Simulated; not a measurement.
# TeGa, a composed functional: a self-consistent calculation at fixed positions

Program: an electronic-structure code (development build), plane waves with its own PAW datasets. The cell is a known structure type with other elements put in, at an estimated volume. It was generated, and needn't be a real material.

## Input

Lengths are in Å, energies in eV and positions fractional. Keys for the starting density, mixing and convergence are left out.

```yaml
crystal:
  lattice:
    - [0.0, 3.001477, 3.001477]
    - [3.001477, 0.0, 3.001477]
    - [3.001477, 3.001477, 0.0]
  atoms:
    - { symbol: Te, position: [0.5, 0.5, 0.5] }
    - { symbol: Ga, position: [0.0, 0.0, 0.0] }
kpoints:
  mp_grid: { grid: [3, 3, 3], shift: [0, 0, 0] }
magnetization:
  spin_polarized: false
scf:
  occupations: { method: fermi_dirac }
hamiltonian:
  pseudopotentials: { kind: paw }
  xc: { preset: r2scan0, exx: 0.322 }
basis:
  ecutwfc: 500
```

## Result

The hybrid ran on the mesh above. Its free energy and density were then corrected to a 5×5×5 mesh, by adding the change that an r2SCAN run showed between the two meshes.

- Free energy: -10783.8386 eV per cell, -5391.9193 eV per atom (its zero depends on the PAW datasets)
- Valence electrons: 29
- k-points at the start of the run: 4
- Spin: not polarised

Electrons near each atom are the smooth valence density's integral over a sphere (radii in Å: Te 1.40, Ga 1.40). The spheres may overlap, only waves up to 11 Å⁻¹ are summed, and the values aren't ionic charges.

| Atom | Electrons |
|---|---|
| Te 1 | 14.06 |
| Ga 2 | 11.69 |

Long-wave Fourier components of the smooth valence density, as the integral over the cell of the density times exp(-iG·r), in electrons:

| h k l | d, Å | Re | Im |
|---|---|---|---|
| 0 0 1 | 3.466 | -0.84 | 0.00 |
| 0 1 0 | 3.466 | -0.84 | 0.00 |
| 1 0 0 | 3.466 | -0.84 | 0.00 |
| 1 1 1 | 3.466 | -0.84 | 0.00 |
| 0 1 1 | 3.002 | 18.4 | 0.00 |
| 1 0 1 | 3.002 | 18.4 | 0.00 |
| 1 1 0 | 3.002 | 18.4 | 0.00 |
| 1 2 1 | 2.122 | 13.7 | 0.00 |
| 2 1 1 | 2.122 | 13.7 | 0.00 |
| 0 1 -1 | 2.122 | 13.7 | 0.00 |
| 1 0 -1 | 2.122 | 13.7 | 0.00 |
| 1 1 2 | 2.122 | 13.7 | 0.00 |
| 1 -1 0 | 2.122 | 13.7 | 0.00 |
| 0 1 2 | 1.810 | 1.28 | 0.00 |

This state isn't known to be the ground state.
